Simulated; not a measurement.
# GdSbNi2, r2SCAN: a self-consistent calculation at fixed positions

Program: an electronic-structure code (development build), plane waves with its own PAW datasets. The cell is a known structure type with other elements put in, at an estimated volume. It was generated, and needn't be a real material.

## Input

Lengths are in Å, energies in eV and positions fractional. Keys for the starting density, mixing and convergence are left out.

```yaml
crystal:
  lattice:
    - [0.0, 3.450845, 3.450845]
    - [3.450845, 0.0, 3.450845]
    - [3.450845, 3.450845, 0.0]
  atoms:
    - { symbol: Gd, position: [0.5, 0.5, 0.5] }
    - { symbol: Sb, position: [0.0, 0.0, 0.0] }
    - { symbol: Ni, position: [0.25, 0.25, 0.25] }
    - { symbol: Ni, position: [0.75, 0.75, 0.75] }
kpoints:
  mp_grid: { grid: [5, 5, 5], shift: [0.0, 0.0, 0.0] }
magnetization:
  spin_polarized: false
scf:
  occupations: { method: cold, width: 0.0916 }
hamiltonian:
  pseudopotentials: { kind: paw }
  xc: r2scan
basis:
  ecutwfc: 500
```

## Result

- Free energy: -27528.6724 eV per cell, -6882.1681 eV per atom (its zero depends on the PAW datasets)
- Energy extrapolated to zero smearing: -27528.6812 eV per cell
- Valence electrons: 69
- k-points at the start of the run: 63 (the crystal's symmetry wasn't imposed)
- Spin: not polarised

Electrons near each atom are the smooth valence density's integral over a sphere (radii in Å: Gd 1.40, Sb 1.40, Ni 1.38). The spheres may overlap, only waves up to 11 Å⁻¹ are summed, and the values aren't ionic charges.

| Atom | Electrons |
|---|---|
| Gd 1 | 15.84 |
| Sb 2 | 13.00 |
| Ni 3 | 17.33 |
| Ni 4 | 17.33 |

Long-wave Fourier components of the smooth valence density, as its integral over the cell times exp(-iG·r), in electrons:

| h k l | d, Å | Re | Im |
|---|---|---|---|
| 0 0 1 | 3.985 | -2.04 | 0.00 |
| 0 1 0 | 3.985 | -2.04 | 0.00 |
| 1 0 0 | 3.985 | -2.04 | 0.00 |
| 1 1 1 | 3.985 | -2.04 | 0.00 |
| 0 1 1 | 3.451 | -7.45 | 0.00 |
| 1 0 1 | 3.451 | -7.45 | 0.00 |
| 1 1 0 | 3.451 | -7.45 | 0.00 |
| 1 2 1 | 2.440 | 40.2 | 0.00 |
| 2 1 1 | 2.440 | 40.2 | 0.00 |
| 0 1 -1 | 2.440 | 40.2 | 0.00 |
| 1 0 -1 | 2.440 | 40.2 | 0.00 |
| 1 1 2 | 2.440 | 40.2 | 0.00 |
| 1 -1 0 | 2.440 | 40.2 | 0.00 |
| 0 1 2 | 2.081 | -0.95 | 0.00 |

This state isn't known to be the ground state.
